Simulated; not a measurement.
# Ge2N2V2, r2SCANh: a self-consistent calculation at fixed positions

Program: an electronic-structure code (development build), plane waves with its own PAW datasets. The cell is a known structure type with other elements put in, at an estimated volume. It was generated, and needn't be a real material.

## Input

Lengths are in Å, energies in eV and positions fractional. Keys for the starting density, mixing and convergence are left out.

```yaml
crystal:
  lattice:
    - [1.648827, 2.855851, 0.0]
    - [-1.648827, 2.855851, 0.0]
    - [0.0, -1.903901, 8.440191]
  atoms:
    - { symbol: Ge, position: [0.3868, 0.3868, 0.1604] }
    - { symbol: Ge, position: [0.6132, 0.6132, 0.8396] }
    - { symbol: "N", position: [0.2039, 0.2039, 0.6117] }
    - { symbol: "N", position: [0.7961, 0.7961, 0.3883] }
    - { symbol: V, position: [0.1194, 0.1194, 0.3582], spin: 2.0 }
    - { symbol: V, position: [0.8806, 0.8806, 0.6418], spin: 2.0 }
kpoints:
  mp_grid: { grid: [4, 4, 1], shift: [0, 0, 0] }
magnetization:
  spin_polarized: true
scf:
  occupations: { method: methfessel_paxton, width: 0.0363 }
hamiltonian:
  pseudopotentials: { kind: paw }
  xc: r2scanh
basis:
  ecutwfc: 500
```

## Result

The hybrid ran on the mesh above. Its free energy and density were then corrected to a 6×6×2 mesh, by adding the change that an r2SCAN run showed between the two meshes.

- Free energy: -15207.6052 eV per cell, -2534.6009 eV per atom (its zero depends on the PAW datasets)
- Valence electrons: 64
- Spin: collinear
- Total spin moment of the cell: about 1.9 μB

Electrons near each atom are the smooth valence density's integral over a sphere (radii in Å: Ge 1.40, N 1.02, V 1.40). The spheres may overlap, only waves up to 11 Å⁻¹ are summed, and the values aren't ionic charges. The spin moments are the program's own, from other spheres that don't overlap.

| Atom | Electrons | Spin moment, μB |
|---|---|---|
| Ge 1 | 12.75 | 0.06 |
| Ge 2 | 12.75 | 0.06 |
| N 3 | 5.08 | -0.11 |
| N 4 | 5.08 | -0.11 |
| V 5 | 13.20 | 1.09 |
| V 6 | 13.20 | 1.09 |

Long-wave Fourier components of the smooth valence density, as its integral over the cell times exp(-iG·r), in electrons:

| h k l | d, Å | Re | Im |
|---|---|---|---|
| 0 0 1 | 8.440 | -8.40 | 0.00 |
| 0 0 2 | 4.220 | -12.6 | 0.00 |
| 0 1 0 | 2.838 | -0.43 | 0.00 |
| 1 1 -1 | 2.838 | -0.42 | 0.00 |
| 1 0 0 | 2.838 | -0.42 | 0.00 |
| 0 0 3 | 2.813 | -0.99 | 0.00 |
| 1 1 0 | 2.786 | -1.54 | 0.00 |
| 0 1 -1 | 2.786 | -1.53 | 0.00 |
| 1 0 -1 | 2.786 | -1.54 | 0.00 |
| 0 1 1 | 2.603 | -29.2 | 0.00 |
| 1 1 -2 | 2.603 | -29.2 | 0.00 |
| 1 0 1 | 2.603 | -29.2 | 0.00 |
| 0 1 -2 | 2.488 | 9.69 | 0.00 |
| 1 1 1 | 2.488 | 9.69 | 0.00 |

This state isn't known to be the ground state. A hybrid can settle in a wrong state on a partly filled d or f shell, so these values are doubtful.
